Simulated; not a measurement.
# ReK2Br6, a composed functional: a self-consistent calculation at fixed positions

Program: an electronic-structure code (development build), plane waves with its own PAW datasets. The cell is a known structure type with other elements put in, at an estimated volume. It was generated, and needn't be a real material.

## Input

Lengths are in Å, energies in eV and positions fractional. Keys for the starting density, mixing and convergence are left out.

```yaml
crystal:
  lattice:
    - [0.0, 5.070636, 5.070636]
    - [5.070636, 0.0, 5.070636]
    - [5.070636, 5.070636, 0.0]
  atoms:
    - { symbol: Re, position: [0.0, 0.0, 0.0] }
    - { symbol: K, position: [0.25, 0.25, 0.25] }
    - { symbol: K, position: [0.75, 0.75, 0.75] }
    - { symbol: Br, position: [0.76277, 0.23723, 0.23723] }
    - { symbol: Br, position: [0.23723, 0.76277, 0.23723] }
    - { symbol: Br, position: [0.23723, 0.76277, 0.76277] }
    - { symbol: Br, position: [0.76277, 0.23723, 0.76277] }
    - { symbol: Br, position: [0.23723, 0.23723, 0.76277] }
    - { symbol: Br, position: [0.76277, 0.76277, 0.23723] }
kpoints:
  mp_grid: { grid: [3, 3, 3], shift: [0.0, 0.0, 0.0] }
magnetization:
  spin_polarized: false
scf:
  occupations: { method: methfessel_paxton, width: 0.0586 }
  lower_state_search: "off"
hamiltonian:
  pseudopotentials: { kind: paw }
  xc: { exchange: r2scan, correlation: pbesol }
basis:
  ecutwfc: 500
```

## Result

- Free energy: -30789.0593 eV per cell, -3421.0066 eV per atom (its zero depends on the PAW datasets)
- Energy extrapolated to zero smearing: -30789.0581 eV per cell
- Valence electrons: 75
- k-points at the start of the run: 4
- Spin: not polarised

Electrons near each atom are the smooth valence density's integral over a sphere (radii in Å: Re 1.40, K 1.40, Br 1.40). The spheres may overlap, only waves up to 11 Å⁻¹ are summed, and the values aren't ionic charges.

| Atom | Electrons |
|---|---|
| Re 1 | 13.87 |
| K 2 | 7.79 |
| K 3 | 7.79 |
| Br 4 | 6.24 |
| Br 5 | 6.24 |
| Br 6 | 6.24 |
| Br 7 | 6.24 |
| Br 8 | 6.24 |
| Br 9 | 6.24 |

Long-wave Fourier components of the smooth valence density, as its integral over the cell times exp(-iG·r), in electrons:

| h k l | d, Å | Re | Im |
|---|---|---|---|
| 0 1 0 | 5.855 | 15.2 | 0.00 |
| 1 0 0 | 5.855 | 15.2 | 0.00 |
| 1 1 1 | 5.855 | 15.2 | 0.00 |
| 0 0 1 | 5.855 | 15.2 | 0.00 |
| 0 1 1 | 5.071 | 8.34 | 0.00 |
| 1 0 1 | 5.071 | 8.34 | 0.00 |
| 1 1 0 | 5.071 | 8.34 | 0.00 |
| 1 -1 0 | 3.586 | 13.6 | 0.00 |
| 1 2 1 | 3.586 | 13.6 | 0.00 |
| 2 1 1 | 3.586 | 13.6 | 0.00 |
| 0 1 -1 | 3.586 | 13.6 | 0.00 |
| 1 0 -1 | 3.586 | 13.6 | 0.00 |
| 1 1 2 | 3.586 | 13.6 | 0.00 |
| 0 2 1 | 3.058 | 7.89 | 0.00 |

This state isn't known to be the ground state.
